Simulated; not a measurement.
# Lu2Si2O7, BLYP: a self-consistent calculation at fixed positions

Program: an electronic-structure code (development build), plane waves with its own PAW datasets. The cell is disordered. It was generated, and needn't be a real material.

## Input

Lengths are in Å, energies in eV and positions fractional. Keys for the starting density, mixing and convergence are left out.

```yaml
crystal:
  lattice:
    - [5.576826, 0.098377, -0.018951]
    - [-0.501308, 5.114855, -0.57326]
    - [-0.168258, -0.665547, 4.989935]
  atoms:
    - { symbol: Lu, position: [0.335137, 0.142873, 0.823805] }
    - { symbol: Lu, position: [0.728118, 0.679057, 0.832734] }
    - { symbol: Si, position: [0.796494, 0.399489, 0.259224] }
    - { symbol: Si, position: [0.128199, 0.962231, 0.26641] }
    - { symbol: O, position: [0.062654, 0.688025, 0.496895] }
    - { symbol: O, position: [0.900878, 0.117748, 0.607038] }
    - { symbol: O, position: [0.103786, 0.351115, 0.486376] }
    - { symbol: O, position: [0.575239, 0.070759, 0.309897] }
    - { symbol: O, position: [0.789612, 0.816068, 0.362071] }
    - { symbol: O, position: [0.278725, 0.59846, 0.149768] }
    - { symbol: O, position: [0.477363, 0.780918, 0.429534] }
kpoints:
  mp_grid: { grid: [3, 4, 4], shift: [0.0, 0.0, 0.5] }
magnetization:
  spin_polarized: false
scf:
  occupations: { method: fermi_dirac }
  lower_state_search: "off"
hamiltonian:
  pseudopotentials: { kind: paw }
  xc: blyp
basis:
  ecutwfc: 420
```

## Result

- Free energy: -34757.2538 eV per cell, -3159.7503 eV per atom (its zero depends on the PAW datasets)
- Energy extrapolated to zero smearing: -34757.1500 eV per cell
- Valence electrons: 100
- k-points at the start of the run: 24
- Spin: not polarised

Electrons near each atom are the smooth valence density's integral over a sphere (radii in Å: Lu 1.40, Si 1.40, O 0.95). The spheres may overlap, only waves up to 11 Å⁻¹ are summed, and the values aren't ionic charges.

| Atom | Electrons |
|---|---|
| Lu 1 | 22.70 |
| Lu 2 | 22.71 |
| Si 3 | 3.32 |
| Si 4 | 3.51 |
| O 5 | 5.59 |
| O 6 | 5.50 |
| O 7 | 5.55 |
| O 8 | 5.51 |
| O 9 | 5.60 |
| O 10 | 5.49 |
| O 11 | 5.48 |

Long-wave Fourier components of the smooth valence density, as the integral over the cell of the density times exp(-iG·r), in electrons:

| h k l | d, Å | Re | Im |
|---|---|---|---|
| 1 0 0 | 5.550 | -7.52 | 2.79 |
| 0 1 0 | 5.003 | 6.81 | 9.61 |
| 0 0 1 | 4.884 | -2.29 | 19.5 |
| 0 1 -1 | 4.012 | -8.63 | -4.08 |
| 1 -1 0 | 3.897 | 18.6 | -10.2 |
| 1 0 -1 | 3.780 | -10.6 | 3.02 |
| 1 0 1 | 3.563 | -14.2 | -5.60 |
| 1 1 0 | 3.558 | -35.4 | -6.81 |
| 1 -1 1 | 3.289 | 34.1 | 7.69 |
| 1 1 -1 | 3.215 | -24.5 | 18.0 |
| 0 1 1 | 3.137 | 2.25 | 2.07 |
| 1 -1 -1 | 2.850 | -8.28 | -38.2 |
| 2 0 0 | 2.775 | -20.2 | 7.72 |
| 1 1 1 | 2.626 | 6.31 | -26.2 |

This state isn't known to be the ground state.
